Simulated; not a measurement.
# Li18Al8, a composed functional: a self-consistent calculation at fixed positions

Program: an electronic-structure code (development build), plane waves with its own PAW datasets. The cell is a crystal's, with a point defect. It was generated, and needn't be a real material.

## Input

Lengths are in Å, energies in eV and positions fractional. Keys for the starting density, mixing and convergence are left out.

```yaml
crystal:
  lattice:
    - [-1.801108, 4.393313, -5.170152]
    - [-7.602393, -2.005344, 4.997324]
    - [1.622325, 4.397335, 5.230606]
  atoms:
    - { symbol: Li, position: [0.444471, 0.490217, 0.333099] }
    - { symbol: Li, position: [0.984779, 0.56234, 0.821757] }
    - { symbol: Li, position: [0.042263, 0.468594, 0.171737] }
    - { symbol: Li, position: [0.513569, 0.465136, 0.674781] }
    - { symbol: Al, position: [0.335573, 0.749661, 0.509531] }
    - { symbol: Li, position: [0.792851, 0.700813, 0.964971] }
    - { symbol: Al, position: [0.185295, 0.296159, 0.005354] }
    - { symbol: Al, position: [0.684214, 0.349051, 0.436313] }
    - { symbol: Li, position: [0.151888, 0.844175, 0.825189] }
    - { symbol: Li, position: [0.587608, 0.845178, 0.337075] }
    - { symbol: Li, position: [0.369213, 0.14555, 0.733936] }
    - { symbol: Al, position: [0.900318, 0.184306, 0.22527] }
    - { symbol: Li, position: [0.446729, 0.071663, 0.136229] }
    - { symbol: Li, position: [0.952305, 0.113644, 0.659621] }
    - { symbol: Li, position: [0.042234, 0.901261, 0.331846] }
    - { symbol: Li, position: [0.580112, 0.922064, 0.883245] }
    - { symbol: Al, position: [0.245366, 0.242764, 0.329705] }
    - { symbol: Al, position: [0.752165, 0.233412, 0.832467] }
    - { symbol: Al, position: [0.224953, 0.773362, 0.186506] }
    - { symbol: Al, position: [0.707904, 0.785393, 0.645148] }
    - { symbol: Li, position: [0.135951, 0.365817, 0.613205] }
    - { symbol: Li, position: [0.654805, 0.379928, 0.0678] }
    - { symbol: Li, position: [0.37835, 0.625857, 0.865866] }
    - { symbol: Li, position: [0.887383, 0.599896, 0.358432] }
    - { symbol: Li, position: [0.95282, 0.979265, 0.978697] }
    - { symbol: Li, position: [0.503023, 0.987936, 0.477971] }
kpoints:
  mp_grid: { grid: [3, 2, 3], shift: [0.5, 0.5, 0.5] }
magnetization:
  spin_polarized: false
scf:
  occupations: { method: fermi_dirac }
  lower_state_search: "off"
hamiltonian:
  pseudopotentials: { kind: paw }
  xc: { exchange: rpw86, correlation: lda }
basis:
  ecutwfc: 420
```

## Result

- Free energy: -8244.9502 eV per cell, -317.1135 eV per atom (its zero depends on the PAW datasets)
- Energy extrapolated to zero smearing: -8244.8187 eV per cell
- Valence electrons: 78
- k-points at the start of the run: 9
- Spin: not polarised

Electrons near each atom are the smooth valence density's integral over a sphere (radii in Å: Li 1.40, Al 1.40). The spheres may overlap, only waves up to 11 Å⁻¹ are summed, and the values aren't ionic charges.

| Atom | Electrons |
|---|---|
| Li 1 | 2.90 |
| Li 2 | 2.60 |
| Li 3 | 2.85 |
| Li 4 | 2.70 |
| Al 5 | 2.38 |
| Li 6 | 2.86 |
| Al 7 | 2.20 |
| Al 8 | 2.03 |
| Li 9 | 2.70 |
| Li 10 | 3.19 |
| Li 11 | 2.68 |
| Al 12 | 2.18 |
| Li 13 | 2.65 |
| Li 14 | 2.70 |
| Li 15 | 2.69 |
| Li 16 | 2.72 |
| Al 17 | 2.42 |
| Al 18 | 2.06 |
| Al 19 | 2.29 |
| Al 20 | 2.18 |
| Li 21 | 2.70 |
| Li 22 | 2.79 |
| Li 23 | 2.68 |
| Li 24 | 2.74 |
| Li 25 | 2.75 |
| Li 26 | 2.96 |

Long-wave Fourier components of the smooth valence density, as its integral over the cell times exp(-iG·r), in electrons:

| h k l | d, Å | Re | Im |
|---|---|---|---|
| 0 1 0 | 8.825 | 0.08 | 0.62 |
| 0 0 1 | 6.857 | 1.33 | 0.27 |
| 1 0 0 | 6.511 | -0.79 | -0.52 |
| 1 -1 0 | 6.255 | -0.89 | 0.74 |
| 0 1 1 | 5.435 | 0.00 | 1.24 |
| 0 1 -1 | 5.395 | 1.02 | -0.48 |
| 1 0 -1 | 5.287 | 4.91 | 2.41 |
| 1 -1 -1 | 5.165 | 1.32 | -4.90 |
| 1 1 0 | 4.598 | -2.47 | -0.62 |
| 0 2 0 | 4.412 | 2.50 | 4.27 |
| 1 -2 0 | 4.335 | -1.92 | 3.38 |
| 1 0 1 | 4.306 | 4.01 | 1.17 |
| 1 -1 1 | 4.220 | -3.63 | -0.65 |
| 1 1 -1 | 4.092 | 1.55 | 0.59 |

This state isn't known to be the ground state.
